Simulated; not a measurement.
# Cr2Cl6Cs2, r2SCAN +U: a self-consistent calculation at fixed positions

Program: an electronic-structure code (development build), plane waves with its own PAW datasets. The cell is a known structure type with other elements put in, at an estimated volume. It was generated, and needn't be a real material.

## Input

Lengths are in Å, energies in eV and positions fractional. Keys for the starting density, mixing and convergence are left out.

```yaml
crystal:
  lattice:
    - [0.0, 4.94036938, 4.94036938]
    - [4.94036938, 0.0, 4.94036938]
    - [4.94036938, 4.94036938, 0.0]
  atoms:
    - { symbol: Cr, position: [0.0, 0.0, 0.0], spin: 3.0 }
    - { symbol: Cr, position: [0.5, 0.5, 0.5], spin: 3.0 }
    - { symbol: Cl, position: [0.75, 0.25, 0.25] }
    - { symbol: Cl, position: [0.25, 0.75, 0.75] }
    - { symbol: Cl, position: [0.25, 0.75, 0.25] }
    - { symbol: Cl, position: [0.75, 0.25, 0.75] }
    - { symbol: Cl, position: [0.25, 0.25, 0.75] }
    - { symbol: Cl, position: [0.75, 0.75, 0.25] }
    - { symbol: Cs, position: [0.25, 0.25, 0.25] }
    - { symbol: Cs, position: [0.75, 0.75, 0.75] }
kpoints:
  mp_grid: { grid: [3, 3, 3], shift: [0.0, 0.0, 0.0] }
magnetization:
  spin_polarized: true
scf:
  occupations: { method: gaussian, width: 0.0203 }
hamiltonian:
  pseudopotentials: { kind: paw }
  xc: r2scan
  hubbard:
    sites: [{ species: Cr, l: d, u_eff: 5.11 }]
    projectors: all-electron-ortho-atomic
basis:
  ecutwfc: 500
```

## Result

- Free energy: -24652.9016 eV per cell, -2465.2902 eV per atom (its zero depends on the PAW datasets)
- Energy extrapolated to zero smearing: -24652.9016 eV per cell
- Valence electrons: 88
- k-points at the start of the run: 14 (the crystal's symmetry wasn't imposed)
- Spin: collinear
- Total spin moment of the cell: about 8.0 μB

Electrons near each atom are the smooth valence density's integral over a sphere (radii in Å: Cr 1.40, Cl 1.28, Cs 1.40). The spheres may overlap, only waves up to 11 Å⁻¹ are summed, and the values aren't ionic charges. The spin moments are the program's own, from other spheres that don't overlap.

| Atom | Electrons | Spin moment, μB |
|---|---|---|
| Cr 1 | 12.95 | 3.55 |
| Cr 2 | 12.95 | 3.55 |
| Cl 3 | 6.33 | -0.01 |
| Cl 4 | 6.33 | -0.01 |
| Cl 5 | 6.33 | 0.00 |
| Cl 6 | 6.33 | 0.00 |
| Cl 7 | 6.33 | -0.01 |
| Cl 8 | 6.33 | -0.01 |
| Cs 9 | 6.72 | 0.00 |
| Cs 10 | 6.72 | 0.00 |

Long-wave Fourier components of the smooth valence density, as its integral over the cell times exp(-iG·r), in electrons:

| h k l | d, Å | Re | Im |
|---|---|---|---|
| 0 1 1 | 4.940 | 22.7 | 0.00 |
| 1 0 1 | 4.940 | 22.6 | 0.00 |
| 1 1 0 | 4.940 | 22.7 | 0.00 |
| 0 1 -1 | 3.493 | 19.4 | 0.00 |
| 1 0 -1 | 3.493 | 19.4 | 0.00 |
| 1 1 2 | 3.493 | 19.4 | 0.00 |
| 1 2 1 | 3.493 | 19.4 | 0.00 |
| 1 -1 0 | 3.493 | 19.4 | 0.00 |
| 2 1 1 | 3.493 | 19.4 | 0.00 |
| 0 1 2 | 2.979 | -0.05 | 0.00 |
| 0 2 1 | 2.979 | -0.05 | 0.00 |
| 1 1 -1 | 2.979 | 0.05 | 0.00 |
| 1 2 0 | 2.979 | 0.05 | 0.00 |
| 1 2 2 | 2.979 | -0.05 | 0.00 |

This state isn't known to be the ground state.
